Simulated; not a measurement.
# GaHGeCa, PBE: a self-consistent calculation at fixed positions

Program: an electronic-structure code (development build), plane waves with its own PAW datasets. The cell is strained, with displaced atoms. It was generated, and needn't be a real material.

## Input

Lengths are in Å, energies in eV and positions fractional. Keys for the starting density, mixing and convergence are left out.

```yaml
crystal:
  lattice:
    - [2.117879, 3.647821, 0.077413]
    - [-2.046971, 3.606882, -0.017914]
    - [0.110222, 0.03972, 4.897193]
  atoms:
    - { symbol: Ga, position: [0.643482, 0.65424, 0.565804] }
    - { symbol: H, position: [0.629045, 0.683184, 0.911123] }
    - { symbol: Ge, position: [0.353113, 0.361548, 0.393994] }
    - { symbol: Ca, position: [0.038417, 0.955287, 0.01398] }
kpoints:
  mp_grid: { grid: [5, 5, 4], shift: [0.0, 0.0, 0.0] }
magnetization:
  spin_polarized: false
scf:
  occupations: { method: fermi_dirac }
  lower_state_search: "off"
hamiltonian:
  pseudopotentials: { kind: paw }
  xc: pbe
basis:
  ecutwfc: 420
```

## Result

- Free energy: -9911.9295 eV per cell, -2477.9824 eV per atom (its zero depends on the PAW datasets)
- Energy extrapolated to zero smearing: -9911.9233 eV per cell
- Valence electrons: 38
- k-points at the start of the run: 51
- Spin: not polarised

Electrons near each atom are the smooth valence density's integral over a sphere (radii in Å: Ga 1.40, H 0.66, Ge 1.40, Ca 1.40). The spheres may overlap, only waves up to 11 Å⁻¹ are summed, and the values aren't ionic charges.

| Atom | Electrons |
|---|---|
| Ga 1 | 12.24 |
| H 2 | 0.68 |
| Ge 3 | 13.08 |
| Ca 4 | 8.43 |

Long-wave Fourier components of the smooth valence density, as its integral over the cell times exp(-iG·r), in electrons:

| h k l | d, Å | Re | Im |
|---|---|---|---|
| 0 0 1 | 4.893 | -11.3 | -3.19 |
| 1 0 0 | 3.639 | -7.02 | -1.76 |
| 1 1 0 | 3.627 | 0.79 | 0.52 |
| 0 1 0 | 3.580 | -6.71 | 2.51 |
| 1 0 1 | 2.989 | 6.67 | -0.75 |
| 1 1 1 | 2.936 | 18.9 | -0.20 |
| 0 1 -1 | 2.933 | 22.2 | -0.15 |
| 1 1 -1 | 2.892 | -0.32 | 0.57 |
| 1 0 -1 | 2.856 | 22.0 | -1.92 |
| 0 1 1 | 2.847 | 6.63 | 2.15 |
| 0 0 2 | 2.446 | 12.3 | 2.03 |
| 2 1 0 | 2.108 | 17.8 | -1.11 |
| 1 -1 0 | 2.080 | 18.4 | -0.83 |
| 1 0 2 | 2.076 | 8.85 | -0.43 |

This state isn't known to be the ground state.
